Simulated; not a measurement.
# ScGa3, a composed functional: a self-consistent calculation at fixed positions

Program: an electronic-structure code (development build), plane waves with its own PAW datasets. The cell is strained, with displaced atoms. It was generated, and needn't be a real material.

## Input

Lengths are in Å, energies in eV and positions fractional. Keys for the starting density, mixing and convergence are left out.

```yaml
crystal:
  lattice:
    - [4.061625, -0.074086, 0.032926]
    - [-0.074086, 4.053199, -0.041201]
    - [0.032926, -0.041201, 4.249944]
  atoms:
    - { symbol: Sc, position: [0.975674, 0.030987, 0.952032] }
    - { symbol: Ga, position: [0.983884, 0.495424, 0.512547] }
    - { symbol: Ga, position: [0.499533, 0.98267, 0.513837] }
    - { symbol: Ga, position: [0.516799, 0.530324, 0.001069] }
kpoints:
  mp_grid: { grid: [3, 3, 3], shift: [0, 0, 0] }
magnetization:
  spin_polarized: false
scf:
  occupations: { method: fermi_dirac }
hamiltonian:
  pseudopotentials: { kind: paw }
  xc:
    exchange: pbe
    correlation: pbe
    exx: { coeff: 0.257, omega: 0.124 }
basis:
  ecutwfc: 420
```

## Result

The hybrid ran on the mesh above. Its free energy and density were then corrected to a 5×5×4 mesh, by adding the change that a PBE run showed between the two meshes.

- Free energy: -13488.0006 eV per cell, -3372.0002 eV per atom (its zero depends on the PAW datasets)
- Valence electrons: 50
- k-points at the start of the run: 14
- Spin: not polarised

Electrons near each atom are the smooth valence density's integral over a sphere (radii in Å: Sc 1.40, Ga 1.40). The spheres may overlap, only waves up to 11 Å⁻¹ are summed, and the values aren't ionic charges.

| Atom | Electrons |
|---|---|
| Sc 1 | 9.64 |
| Ga 2 | 12.05 |
| Ga 3 | 12.03 |
| Ga 4 | 12.06 |

Long-wave Fourier components of the smooth valence density, as its integral over the cell times exp(-iG·r), in electrons:

| h k l | d, Å | Re | Im |
|---|---|---|---|
| 0 0 1 | 4.249 | -2.85 | 4.12 |
| 1 0 0 | 4.059 | -2.68 | 3.34 |
| 0 1 0 | 4.051 | -2.61 | 1.28 |
| 0 1 -1 | 2.961 | -3.34 | -2.11 |
| 1 0 1 | 2.958 | -3.47 | 2.82 |
| 1 -1 0 | 2.921 | -3.18 | 3.16 |
| 1 0 -1 | 2.913 | -2.78 | -0.83 |
| 0 1 1 | 2.904 | -2.73 | 1.78 |
| 1 1 0 | 2.817 | -3.16 | -4.91 |
| 1 -1 1 | 2.436 | 27.9 | 2.12 |
| 1 -1 -1 | 2.379 | 28.5 | 1.99 |
| 1 1 -1 | 2.351 | 27.3 | -0.71 |
| 1 1 1 | 2.345 | 27.7 | -0.49 |
| 0 0 2 | 2.124 | 25.1 | -0.06 |

This state isn't known to be the ground state.
